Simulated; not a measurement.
# Li2S2Rb2, Hartree-Fock: a self-consistent calculation at fixed positions

Program: an electronic-structure code (development build), plane waves with its own PAW datasets. The cell matches entry 7223669 of the Crystallography Open Database, at 0.975 times its volume per atom.

## Input

Lengths are in Å, energies in eV and positions fractional. Keys for the starting density, mixing and convergence are left out.

```yaml
crystal:
  lattice:
    - [4.387247, 0.0, 0.0]
    - [0.0, 4.387247, 0.0]
    - [0.0, 0.0, 7.194728]
  atoms:
    - { symbol: Li, position: [0.0, 0.0, 0.0] }
    - { symbol: Li, position: [0.5, 0.5, 0.0] }
    - { symbol: S, position: [0.0, 0.5, 0.1798] }
    - { symbol: S, position: [0.5, 0.0, 0.8202] }
    - { symbol: Rb, position: [0.0, 0.5, 0.6576] }
    - { symbol: Rb, position: [0.5, 0.0, 0.3424] }
kpoints:
  mp_grid: { grid: [3, 3, 2], shift: [0, 0, 0] }
magnetization:
  spin_polarized: false
scf:
  occupations: { method: cold, width: 0.1346 }
hamiltonian:
  pseudopotentials: { kind: paw }
  xc: hf
basis:
  ecutwfc: 420
```

## Result

The hybrid ran on the mesh above. Its free energy and density were then corrected to a 4×4×3 mesh, by adding the change that a PBE run showed between the two meshes.

- Free energy: -8644.8749 eV per cell, -1440.8125 eV per atom (its zero depends on the PAW datasets)
- Valence electrons: 36
- k-points at the start of the run: 6
- Spin: not polarised

Electrons near each atom are the smooth valence density's integral over a sphere (radii in Å: Li 1.40, S 1.32, Rb 1.40). The spheres may overlap, only waves up to 11 Å⁻¹ are summed, and the values aren't ionic charges.

| Atom | Electrons |
|---|---|
| Li 1 | 2.75 |
| Li 2 | 2.75 |
| S 3 | 5.41 |
| S 4 | 5.41 |
| Rb 5 | 7.48 |
| Rb 6 | 7.48 |

Long-wave Fourier components of the smooth valence density, as its integral over the cell times exp(-iG·r), in electrons:

| h k l | d, Å | Re | Im |
|---|---|---|---|
| 0 0 1 | 7.195 | 1.68 | 0.00 |
| 0 1 1 | 3.746 | 0.00 | -1.93 |
| 0 1 -1 | 3.746 | 0.00 | 1.93 |
| 1 0 1 | 3.746 | 0.00 | 1.93 |
| 1 0 -1 | 3.746 | 0.00 | -1.93 |
| 0 0 2 | 3.597 | -4.70 | 0.00 |
| 1 1 0 | 3.102 | -10.8 | 0.00 |
| 1 -1 0 | 3.102 | -10.8 | 0.00 |
| 1 1 1 | 2.849 | 5.87 | 0.00 |
| 1 1 -1 | 2.849 | 5.87 | 0.00 |
| 1 -1 1 | 2.849 | 5.87 | 0.00 |
| 1 -1 -1 | 2.849 | 5.87 | 0.00 |
| 0 1 2 | 2.782 | 0.00 | 10.5 |
| 0 1 -2 | 2.782 | 0.00 | -10.5 |

This state isn't known to be the ground state.
